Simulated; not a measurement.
# In2Au2Lu2, a composed functional: a self-consistent calculation at fixed positions

Program: an electronic-structure code (development build), plane waves with its own PAW datasets. The cell is a slab in vacuum. It was generated, and needn't be a real material.

## Input

Lengths are in Å, energies in eV and positions fractional. Keys for the starting density, mixing and convergence are left out.

```yaml
crystal:
  lattice:
    - [4.606119, 0.0, 0.0]
    - [2.264439, -3.960905, 0.0]
    - [0.0, 0.0, 14.867576]
  atoms:
    - { symbol: In, position: [0.366848, 0.328616, 0.450795] }
    - { symbol: In, position: [0.695327, 0.643069, 0.202412] }
    - { symbol: Au, position: [0.36848, 0.322992, 0.156057] }
    - { symbol: Au, position: [0.707327, 0.646254, 0.414844] }
    - { symbol: Lu, position: [0.007469, 0.973867, 0.05255] }
    - { symbol: Lu, position: [0.014751, 0.012183, 0.302317] }
kpoints:
  mp_grid: { grid: [5, 5, 1], shift: [0.5, 0.5, 0.0] }
magnetization:
  spin_polarized: false
scf:
  occupations: { method: fermi_dirac }
  lower_state_search: "off"
hamiltonian:
  pseudopotentials: { kind: paw }
  xc:
    exchange: { pbe: { weight: 1.0, kappa: 1.05, mu: 0.1466 } }
    correlation: pbesol
basis:
  ecutwfc: 420
```

## Result

- Free energy: -66489.1808 eV per cell, -11081.5301 eV per atom (its zero depends on the PAW datasets)
- Energy extrapolated to zero smearing: -66489.1053 eV per cell
- Valence electrons: 114
- k-points at the start of the run: 13
- Spin: not polarised

Electrons near each atom are the smooth valence density's integral over a sphere (radii in Å: In 1.40, Au 1.40, Lu 1.40). The spheres may overlap, only waves up to 11 Å⁻¹ are summed, and the values aren't ionic charges.

| Atom | Electrons |
|---|---|
| In 1 | 11.48 |
| In 2 | 11.69 |
| Au 3 | 17.93 |
| Au 4 | 17.92 |
| Lu 5 | 22.64 |
| Lu 6 | 22.76 |

Long-wave Fourier components of the smooth valence density, as its integral over the cell times exp(-iG·r), in electrons:

| h k l | d, Å | Re | Im |
|---|---|---|---|
| 0 0 1 | 14.868 | 1.23 | -72.1 |
| 0 0 2 | 7.434 | 1.46 | -0.83 |
| 0 0 3 | 4.956 | -0.12 | -26.8 |
| 1 0 0 | 3.999 | 16.2 | 2.47 |
| 1 1 0 | 3.965 | 16.9 | 1.74 |
| 0 1 0 | 3.961 | 13.6 | -0.65 |
| 1 0 1 | 3.861 | 17.1 | -18.8 |
| 1 0 -1 | 3.861 | 12.1 | 1.12 |
| 1 1 1 | 3.831 | 15.8 | -0.51 |
| 1 1 -1 | 3.831 | 19.7 | 20.0 |
| 0 1 1 | 3.827 | 17.1 | -11.8 |
| 0 1 -1 | 3.827 | 18.6 | 4.69 |
| 0 0 4 | 3.717 | -1.53 | 0.85 |
| 1 0 2 | 3.522 | -12.1 | 2.01 |

This state isn't known to be the ground state.
